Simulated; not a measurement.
# Na4Hg4Zn, PBE0: a self-consistent calculation at fixed positions

Program: an electronic-structure code (development build), plane waves with its own PAW datasets. The cell is a crystal's, with a point defect. It was generated, and needn't be a real material.

## Input

Lengths are in Å, energies in eV and positions fractional. Keys for the starting density, mixing and convergence are left out.

```yaml
crystal:
  lattice:
    - [3.841928, 5.364495, 0.045764]
    - [3.767769, -5.315078, 0.004846]
    - [-0.036673, -0.019757, -5.285657]
  atoms:
    - { symbol: Na, position: [0.356252, 0.663183, 0.747157] }
    - { symbol: Na, position: [0.616007, 0.374936, 0.261346] }
    - { symbol: Hg, position: [0.296132, 0.131473, 0.769649] }
    - { symbol: Hg, position: [0.745295, 0.851996, 0.241525] }
    - { symbol: Hg, position: [0.126292, 0.278521, 0.231394] }
    - { symbol: Hg, position: [0.871533, 0.675454, 0.741841] }
    - { symbol: Na, position: [0.799049, 0.177055, 0.762833] }
    - { symbol: Na, position: [0.203553, 0.824022, 0.216698] }
    - { symbol: Zn, position: [0.487172, 0.999212, 0.501378] }
kpoints:
  mp_grid: { grid: [2, 2, 2], shift: [0, 0, 0] }
magnetization:
  spin_polarized: false
scf:
  occupations: { method: fermi_dirac }
hamiltonian:
  pseudopotentials: { kind: paw }
  xc: pbe0
basis:
  ecutwfc: 420
```

## Result

The hybrid ran on the mesh above. Its free energy and density were then corrected to a 3×3×4 mesh, by adding the change that a PBE run showed between the two meshes.

- Free energy: -64520.0034 eV per cell, -7168.8893 eV per atom (its zero depends on the PAW datasets)
- Valence electrons: 128
- k-points at the start of the run: 8
- Spin: not polarised

Electrons near each atom are the smooth valence density's integral over a sphere (radii in Å: Na 1.40, Hg 1.40, Zn 1.40). The spheres may overlap, only waves up to 11 Å⁻¹ are summed, and the values aren't ionic charges.

| Atom | Electrons |
|---|---|
| Na 1 | 8.35 |
| Na 2 | 8.34 |
| Hg 3 | 18.72 |
| Hg 4 | 18.61 |
| Hg 5 | 18.54 |
| Hg 6 | 18.53 |
| Na 7 | 8.37 |
| Na 8 | 8.41 |
| Zn 9 | 11.60 |

Long-wave Fourier components of the smooth valence density, as its integral over the cell times exp(-iG·r), in electrons:

| h k l | d, Å | Re | Im |
|---|---|---|---|
| 1 0 0 | 6.236 | 1.95 | -0.97 |
| 0 1 0 | 6.158 | 19.6 | 0.76 |
| 1 -1 0 | 5.339 | 13.2 | -7.47 |
| 0 0 1 | 5.285 | -4.87 | 0.23 |
| 1 0 -1 | 4.063 | 6.15 | -0.21 |
| 0 1 -1 | 4.024 | -2.83 | -0.58 |
| 1 0 1 | 4.002 | 15.5 | -6.11 |
| 0 1 1 | 3.997 | -10.1 | -3.66 |
| 1 1 0 | 3.804 | -32.4 | -3.49 |
| 1 -1 -1 | 3.770 | -13.4 | 12.2 |
| 1 -1 1 | 3.742 | 33.7 | -9.13 |
| 2 -1 0 | 3.241 | 11.3 | 8.40 |
| 1 -2 0 | 3.208 | -9.85 | 4.37 |
| 2 0 0 | 3.118 | -27.8 | 7.73 |

This state isn't known to be the ground state.
